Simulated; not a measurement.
# H2Sn2Ga2Ca2, r2SCAN: a self-consistent calculation at fixed positions

Program: an electronic-structure code (development build), plane waves with its own PAW datasets. The cell is strained, with displaced atoms. It was generated, and needn't be a real material.

## Input

Lengths are in Å, energies in eV and positions fractional. Keys for the starting density, mixing and convergence are left out.

```yaml
crystal:
  lattice:
    - [2.155515, 3.806636, -4.911344]
    - [-2.157412, 3.769913, -0.02891]
    - [2.287766, 3.807354, 4.970262]
  atoms:
    - { symbol: H, position: [0.348829, 0.676281, 0.313871] }
    - { symbol: H, position: [0.853167, 0.675154, 0.817763] }
    - { symbol: Sn, position: [0.447251, 0.32834, 0.896769] }
    - { symbol: Sn, position: [0.948392, 0.336946, 0.393112] }
    - { symbol: Ga, position: [0.025486, 0.659192, 0.639298] }
    - { symbol: Ga, position: [0.53007, 0.662342, 0.153309] }
    - { symbol: Ca, position: [0.001563, 0.996327, 0.000786] }
    - { symbol: Ca, position: [0.502133, 0.999942, 0.510635] }
kpoints:
  mp_grid: { grid: [3, 5, 3], shift: [0.5, 0.0, 0.5] }
magnetization:
  spin_polarized: false
scf:
  occupations: { method: fermi_dirac }
  lower_state_search: "off"
hamiltonian:
  pseudopotentials: { kind: paw }
  xc: r2scan
basis:
  ecutwfc: 500
```

## Result

- Free energy: -23336.6699 eV per cell, -2917.0837 eV per atom (its zero depends on the PAW datasets)
- Energy extrapolated to zero smearing: -23336.6659 eV per cell
- Valence electrons: 76
- k-points at the start of the run: 23
- Spin: not polarised

Electrons near each atom are the smooth valence density's integral over a sphere (radii in Å: H 0.66, Sn 1.40, Ga 1.40, Ca 1.40). The spheres may overlap, only waves up to 11 Å⁻¹ are summed, and the values aren't ionic charges.

| Atom | Electrons |
|---|---|
| H 1 | 0.67 |
| H 2 | 0.66 |
| Sn 3 | 12.40 |
| Sn 4 | 12.43 |
| Ga 5 | 12.23 |
| Ga 6 | 12.25 |
| Ca 7 | 8.35 |
| Ca 8 | 8.35 |

Long-wave Fourier components of the smooth valence density, as its integral over the cell times exp(-iG·r), in electrons:

| h k l | d, Å | Re | Im |
|---|---|---|---|
| 0 0 1 | 6.111 | -0.60 | -0.33 |
| 1 0 0 | 5.975 | 0.10 | 0.27 |
| 1 0 -1 | 4.939 | -20.6 | -7.79 |
| 1 1 0 | 3.996 | -1.07 | 0.13 |
| 0 1 1 | 3.956 | 1.36 | 0.25 |
| 1 0 1 | 3.818 | -7.92 | 2.44 |
| 1 1 1 | 3.788 | -7.03 | -1.81 |
| 0 1 0 | 3.763 | -8.18 | 1.84 |
| 0 0 2 | 3.055 | 9.45 | -1.28 |
| 1 0 -2 | 3.050 | 1.05 | -0.79 |
| 1 1 -1 | 3.027 | 40.9 | 7.75 |
| 2 1 0 | 3.006 | 8.41 | 0.45 |
| 0 1 2 | 3.006 | 39.7 | -8.06 |
| 2 0 -1 | 2.999 | -0.14 | 0.21 |

This state isn't known to be the ground state.
